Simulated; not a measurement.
# RbHgN3O6, PBE: a self-consistent calculation at fixed positions

Program: an electronic-structure code (development build), plane waves with its own PAW datasets. The cell is strained, with displaced atoms. It was generated, and needn't be a real material.

## Input

Lengths are in Å, energies in eV and positions fractional. Keys for the starting density, mixing and convergence are left out.

```yaml
crystal:
  lattice:
    - [5.359553, 0.043171, 0.137894]
    - [0.043171, 5.281231, 0.030377]
    - [0.137894, 0.030377, 5.299591]
  atoms:
    - { symbol: Rb, position: [0.988728, 0.013885, 0.001802] }
    - { symbol: Hg, position: [0.503419, 0.499538, 0.505151] }
    - { symbol: "N", position: [0.001391, 0.509484, 0.517973] }
    - { symbol: "N", position: [0.507353, 0.984978, 0.484806] }
    - { symbol: "N", position: [0.490791, 0.511291, 0.013838] }
    - { symbol: O, position: [0.996554, 0.247283, 0.496987] }
    - { symbol: O, position: [0.004945, 0.761305, 0.509156] }
    - { symbol: O, position: [0.493281, 0.982647, 0.239304] }
    - { symbol: O, position: [0.500795, 0.982451, 0.756825] }
    - { symbol: O, position: [0.246111, 0.49347, 0.981247] }
    - { symbol: O, position: [0.765351, 0.506745, 0.022987] }
kpoints:
  mp_grid: { grid: [4, 4, 4], shift: [0.5, 0.0, 0.5] }
magnetization:
  spin_polarized: false
scf:
  occupations: { method: fermi_dirac }
  lower_state_search: "off"
hamiltonian:
  pseudopotentials: { kind: paw }
  xc: pbe
basis:
  ecutwfc: 420
```

## Result

- Free energy: -21614.9472 eV per cell, -1964.9952 eV per atom (its zero depends on the PAW datasets)
- Energy extrapolated to zero smearing: -21614.7351 eV per cell
- Valence electrons: 80
- k-points at the start of the run: 32
- Spin: not polarised

Electrons near each atom are the smooth valence density's integral over a sphere (radii in Å: Rb 1.40, Hg 1.40, N 1.02, O 0.95). The spheres may overlap, only waves up to 11 Å⁻¹ are summed, and the values aren't ionic charges.

| Atom | Electrons |
|---|---|
| Rb 1 | 7.49 |
| Hg 2 | 18.53 |
| N 3 | 5.26 |
| N 4 | 5.24 |
| N 5 | 5.10 |
| O 6 | 5.58 |
| O 7 | 5.68 |
| O 8 | 5.72 |
| O 9 | 5.51 |
| O 10 | 5.67 |
| O 11 | 5.49 |

Long-wave Fourier components of the smooth valence density, as its integral over the cell times exp(-iG·r), in electrons:

| h k l | d, Å | Re | Im |
|---|---|---|---|
| 1 0 0 | 5.354 | -13.8 | 0.54 |
| 0 0 1 | 5.294 | -13.8 | 0.30 |
| 0 1 0 | 5.280 | -14.0 | 1.48 |
| 1 0 1 | 3.865 | 7.96 | 0.43 |
| 1 1 0 | 3.789 | 6.49 | -1.63 |
| 0 1 1 | 3.759 | 6.50 | -1.38 |
| 1 -1 0 | 3.730 | 6.59 | 2.21 |
| 0 1 -1 | 3.719 | 7.01 | 0.22 |
| 1 0 -1 | 3.671 | 5.51 | -0.99 |
| 1 1 1 | 3.148 | -2.82 | -0.09 |
| 1 -1 1 | 3.091 | -0.93 | 1.13 |
| 1 1 -1 | 3.019 | 0.55 | 0.00 |
| 1 -1 -1 | 3.010 | 0.80 | 1.12 |
| 2 0 0 | 2.677 | 30.8 | 0.78 |

This state isn't known to be the ground state.
